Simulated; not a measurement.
# Au3Cu, a composed functional: a self-consistent calculation at fixed positions

Program: an electronic-structure code (development build), plane waves with its own PAW datasets. The cell is strained, with displaced atoms. It was generated, and needn't be a real material.

## Input

Lengths are in Å, energies in eV and positions fractional. Keys for the starting density, mixing and convergence are left out.

```yaml
crystal:
  lattice:
    - [4.04533, -0.020556, 0.0195]
    - [-0.020556, 4.062286, -0.005775]
    - [0.0195, -0.005775, 4.025959]
  atoms:
    - { symbol: Au, position: [0.006917, 0.502755, 0.460637] }
    - { symbol: Au, position: [0.500988, 0.960219, 0.490735] }
    - { symbol: Au, position: [0.525324, 0.505239, 0.002238] }
    - { symbol: Cu, position: [0.987649, 0.992092, 0.96725], spin: 1.0 }
kpoints:
  mp_grid: { grid: [3, 3, 3], shift: [0, 0, 0] }
magnetization:
  spin_polarized: true
scf:
  occupations: { method: fermi_dirac }
hamiltonian:
  pseudopotentials: { kind: paw }
  xc: { exchange: pbesol, correlation: pbesol, exx: { coeff: 0.317 } }
basis:
  ecutwfc: 420
```

## Result

The hybrid ran on the mesh above. Its free energy and density were then corrected to a 5×5×5 mesh, by adding the change that a PBEsol run showed between the two meshes.

- Free energy: -45772.5426 eV per cell, -11443.1357 eV per atom (its zero depends on the PAW datasets)
- Valence electrons: 76
- k-points at the start of the run: 14
- Spin: collinear
- Total spin moment of the cell: about 0.2 μB

Electrons near each atom are the smooth valence density's integral over a sphere (radii in Å: Au 1.40, Cu 1.40). The spheres may overlap, only waves up to 11 Å⁻¹ are summed, and the values aren't ionic charges. The spin moments are the program's own, from other spheres that don't overlap.

| Atom | Electrons | Spin moment, μB |
|---|---|---|
| Au 1 | 17.86 | 0.05 |
| Au 2 | 17.88 | 0.05 |
| Au 3 | 17.91 | 0.05 |
| Cu 4 | 18.38 | 0.01 |

Long-wave Fourier components of the smooth valence density, as its integral over the cell times exp(-iG·r), in electrons:

| h k l | d, Å | Re | Im |
|---|---|---|---|
| 0 1 0 | 4.062 | 1.40 | 5.11 |
| 1 0 0 | 4.045 | 2.00 | 3.01 |
| 0 0 1 | 4.026 | 2.01 | -1.23 |
| 1 -1 0 | 2.881 | 3.34 | 2.14 |
| 1 0 1 | 2.867 | 2.89 | 4.27 |
| 0 1 -1 | 2.863 | 2.73 | -7.11 |
| 0 1 1 | 2.856 | 2.87 | 3.30 |
| 1 1 0 | 2.852 | 3.13 | -2.34 |
| 1 0 -1 | 2.840 | 3.56 | 2.28 |
| 1 -1 1 | 2.353 | 39.0 | 1.93 |
| 1 -1 -1 | 2.333 | 38.5 | -8.42 |
| 1 1 1 | 2.333 | 38.0 | 6.66 |
| 1 1 -1 | 2.322 | 38.5 | -3.62 |
| 0 2 0 | 2.031 | 32.4 | 3.91 |

This state isn't known to be the ground state.
